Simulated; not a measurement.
# Cl8B8, LDA: a self-consistent calculation at fixed positions

Program: an electronic-structure code (development build), plane waves with its own PAW datasets. The cell is a slab in vacuum. It was generated, and needn't be a real material.

## Input

Lengths are in Å, energies in eV and positions fractional. Keys for the starting density, mixing and convergence are left out.

```yaml
crystal:
  lattice:
    - [5.575012, 0.0, 0.0]
    - [0.06085, 7.987834, 0.0]
    - [0.0, 0.0, 25.19418859]
  atoms:
    - { symbol: Cl, position: [0.184302, 0.716561, 0.48570447] }
    - { symbol: Cl, position: [0.678556, 0.511339, 0.55264702] }
    - { symbol: Cl, position: [0.201963, 0.27357, 0.47929151] }
    - { symbol: Cl, position: [0.682175, 0.495997, 0.41115043] }
    - { symbol: Cl, position: [0.27736, 0.755622, 0.64619935] }
    - { symbol: Cl, position: [0.771796, 0.99501, 0.39347022] }
    - { symbol: Cl, position: [0.276228, 0.192486, 0.64561061] }
    - { symbol: Cl, position: [0.79099, 0.982783, 0.56843469] }
    - { symbol: B, position: [0.367018, 0.880794, 0.48086674] }
    - { symbol: B, position: [0.865867, 0.485782, 0.61301418] }
    - { symbol: B, position: [0.38739, 0.09334, 0.48520521] }
    - { symbol: B, position: [0.915118, 0.497631, 0.35380065] }
    - { symbol: B, position: [0.112064, 0.60433, 0.6417293] }
    - { symbol: B, position: [0.61489, 0.985198, 0.44783495] }
    - { symbol: B, position: [0.087605, 0.383745, 0.64612792] }
    - { symbol: B, position: [0.609292, 0.987959, 0.51625348] }
kpoints:
  mp_grid: { grid: [3, 3, 1], shift: [0.0, 0.0, 0.0] }
magnetization:
  spin_polarized: false
scf:
  occupations: { method: fermi_dirac }
hamiltonian:
  pseudopotentials: { kind: paw }
  xc: lda
basis:
  ecutwfc: 420
```

## Result

- Free energy: -9545.3026 eV per cell, -596.5814 eV per atom (its zero depends on the PAW datasets)
- Energy extrapolated to zero smearing: -9545.1673 eV per cell
- Valence electrons: 80
- k-points at the start of the run: 5
- Spin: not polarised

Electrons near each atom are the smooth valence density's integral over a sphere (radii in Å: Cl 1.28, B 1.15). The spheres may overlap, only waves up to 11 Å⁻¹ are summed, and the values aren't ionic charges.

| Atom | Electrons |
|---|---|
| Cl 1 | 6.36 |
| Cl 2 | 6.18 |
| Cl 3 | 6.27 |
| Cl 4 | 6.14 |
| Cl 5 | 6.48 |
| Cl 6 | 6.41 |
| Cl 7 | 6.19 |
| Cl 8 | 6.37 |
| B 9 | 3.37 |
| B 10 | 2.86 |
| B 11 | 3.33 |
| B 12 | 2.10 |
| B 13 | 3.51 |
| B 14 | 3.49 |
| B 15 | 2.92 |
| B 16 | 3.51 |

Long-wave Fourier components of the smooth valence density, as the integral over the cell of the density times exp(-iG·r), in electrons:

| h k l | d, Å | Re | Im |
|---|---|---|---|
| 0 0 1 | 25.194 | -65.7 | 9.59 |
| 0 0 2 | 12.597 | 32.8 | -9.98 |
| 0 0 3 | 8.398 | -2.65 | 0.57 |
| 0 1 0 | 7.988 | 0.28 | 1.65 |
| 0 1 1 | 7.614 | -2.18 | -3.23 |
| 0 1 -1 | 7.614 | -1.30 | 0.03 |
| 0 1 2 | 6.746 | 5.60 | 4.02 |
| 0 1 -2 | 6.746 | 3.87 | -1.17 |
| 0 0 4 | 6.298 | -9.24 | 10.4 |
| 0 1 3 | 5.788 | -7.68 | -3.54 |
| 0 1 -3 | 5.788 | -5.27 | 1.32 |
| 1 0 0 | 5.575 | -0.22 | -0.49 |
| 1 0 1 | 5.443 | 13.3 | 0.49 |
| 1 0 -1 | 5.443 | -9.87 | -3.08 |

This state isn't known to be the ground state.
